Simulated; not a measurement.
# Tm2As3Cu2, PBE: a self-consistent calculation at fixed positions

Program: an electronic-structure code (development build), plane waves with its own PAW datasets. The cell is a crystal's, with a point defect. It was generated, and needn't be a real material.

## Input

Lengths are in Å, energies in eV and positions fractional. Keys for the starting density, mixing and convergence are left out.

```yaml
crystal:
  lattice:
    - [3.83211, 0.008172, -0.002215]
    - [0.008172, 3.75945, -0.023696]
    - [-0.005621, -0.060119, 9.683275]
  atoms:
    - { symbol: Tm, position: [0.251219, 0.294865, 0.231304] }
    - { symbol: Tm, position: [0.704935, 0.790167, 0.789272] }
    - { symbol: As, position: [0.675425, 0.179919, 0.98547] }
    - { symbol: As, position: [0.240767, 0.746206, 0.971874] }
    - { symbol: As, position: [0.186681, 0.243565, 0.656643] }
    - { symbol: Cu, position: [0.769174, 0.192334, 0.462447] }
    - { symbol: Cu, position: [0.242333, 0.69408, 0.525935] }
kpoints:
  mp_grid: { grid: [5, 5, 2], shift: [0.5, 0.5, 0.0] }
magnetization:
  spin_polarized: false
scf:
  occupations: { method: fermi_dirac }
  lower_state_search: "off"
hamiltonian:
  pseudopotentials: { kind: paw }
  xc: pbe
basis:
  ecutwfc: 420
```

## Result

- Free energy: -53642.5736 eV per cell, -7663.2248 eV per atom (its zero depends on the PAW datasets)
- Energy extrapolated to zero smearing: -53642.2042 eV per cell
- Valence electrons: 129
- k-points at the start of the run: 26
- Spin: not polarised

Electrons near each atom are the smooth valence density's integral over a sphere (radii in Å: Tm 1.40, As 1.40, Cu 1.40). The spheres may overlap, only waves up to 11 Å⁻¹ are summed, and the values aren't ionic charges.

| Atom | Electrons |
|---|---|
| Tm 1 | 20.82 |
| Tm 2 | 21.30 |
| As 3 | 14.41 |
| As 4 | 14.43 |
| As 5 | 14.42 |
| Cu 6 | 18.37 |
| Cu 7 | 18.77 |

Long-wave Fourier components of the smooth valence density, as its integral over the cell times exp(-iG·r), in electrons:

| h k l | d, Å | Re | Im |
|---|---|---|---|
| 0 0 1 | 9.683 | -7.78 | 14.0 |
| 0 0 2 | 4.841 | 14.7 | 2.03 |
| 1 0 0 | 3.832 | -2.51 | -12.5 |
| 0 1 0 | 3.759 | 4.77 | -10.1 |
| 1 0 -1 | 3.564 | 6.80 | 8.58 |
| 1 0 1 | 3.562 | -27.9 | 5.34 |
| 0 1 -1 | 3.519 | 34.7 | 1.40 |
| 0 1 1 | 3.490 | -25.3 | 16.4 |
| 0 0 3 | 3.228 | -11.9 | 10.5 |
| 1 0 -2 | 3.006 | 29.7 | 9.84 |
| 1 0 2 | 3.003 | -28.1 | -1.60 |
| 0 1 -2 | 2.987 | 15.8 | -0.66 |
| 0 1 2 | 2.951 | -6.88 | 13.7 |
| 1 1 0 | 2.689 | 3.82 | 16.7 |

This state isn't known to be the ground state.
